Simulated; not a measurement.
# Cs2Br6Hg2, RPBE: a self-consistent calculation at fixed positions

Program: an electronic-structure code (development build), plane waves with its own PAW datasets. The cell is a known structure type with other elements put in, then strained and with its atoms displaced. It was generated, and needn't be a real material.

## Input

Lengths are in Å, energies in eV and positions fractional. Keys for the starting density, mixing and convergence are left out.

```yaml
crystal:
  lattice:
    - [8.031819, -0.026367, 0.011207]
    - [-4.038744, 6.885474, -0.060115]
    - [0.009589, -0.053856, 6.805655]
  atoms:
    - { symbol: Cs, position: [0.685273, 0.326096, 0.248602] }
    - { symbol: Cs, position: [0.352089, 0.670105, 0.776116] }
    - { symbol: Br, position: [0.123122, 0.837926, 0.248016] }
    - { symbol: Br, position: [0.33585, 0.182873, 0.758916] }
    - { symbol: Br, position: [0.152647, 0.347424, 0.267178] }
    - { symbol: Br, position: [0.849179, 0.155711, 0.746751] }
    - { symbol: Br, position: [0.682882, 0.853373, 0.246567] }
    - { symbol: Br, position: [0.849697, 0.699766, 0.769966] }
    - { symbol: Hg, position: [0.001123, 0.991689, 0.001309] }
    - { symbol: Hg, position: [0.01506, 0.008352, 0.539535] }
kpoints:
  mp_grid: { grid: [3, 3, 3], shift: [0.5, 0.0, 0.0] }
magnetization:
  spin_polarized: false
scf:
  occupations: { method: fermi_dirac }
  lower_state_search: "off"
hamiltonian:
  pseudopotentials: { kind: paw }
  xc: rpbe
basis:
  ecutwfc: 420
```

## Result

- Free energy: -55762.7954 eV per cell, -5576.2795 eV per atom (its zero depends on the PAW datasets)
- Energy extrapolated to zero smearing: -55762.7954 eV per cell
- Valence electrons: 100
- k-points at the start of the run: 14
- Spin: not polarised

Electrons near each atom are the smooth valence density's integral over a sphere (radii in Å: Cs 1.40, Br 1.40, Hg 1.40). The spheres may overlap, only waves up to 11 Å⁻¹ are summed, and the values aren't ionic charges.

| Atom | Electrons |
|---|---|
| Cs 1 | 6.69 |
| Cs 2 | 6.69 |
| Br 3 | 6.13 |
| Br 4 | 6.10 |
| Br 5 | 6.06 |
| Br 6 | 6.13 |
| Br 7 | 6.09 |
| Br 8 | 6.18 |
| Hg 9 | 18.56 |
| Hg 10 | 18.52 |

Long-wave Fourier components of the smooth valence density, as its integral over the cell times exp(-iG·r), in electrons:

| h k l | d, Å | Re | Im |
|---|---|---|---|
| 1 -1 0 | 6.954 | 37.2 | 0.21 |
| 1 0 0 | 6.915 | 38.2 | -0.07 |
| 0 1 0 | 6.872 | 36.6 | 0.10 |
| 0 0 1 | 6.805 | 2.26 | 4.00 |
| 1 -1 1 | 4.889 | -0.90 | 5.37 |
| 0 1 -1 | 4.874 | 1.69 | -0.86 |
| 1 0 -1 | 4.864 | -3.28 | -0.25 |
| 1 -1 -1 | 4.839 | 1.89 | -6.98 |
| 1 0 1 | 4.837 | 2.96 | 3.00 |
| 0 1 1 | 4.797 | -1.02 | 7.78 |
| 2 -1 0 | 4.016 | 31.0 | -5.38 |
| 1 -2 0 | 3.991 | 31.0 | -4.26 |
| 1 1 0 | 3.968 | 30.4 | 1.19 |
| 2 -2 0 | 3.477 | 11.0 | -4.24 |

This state isn't known to be the ground state.
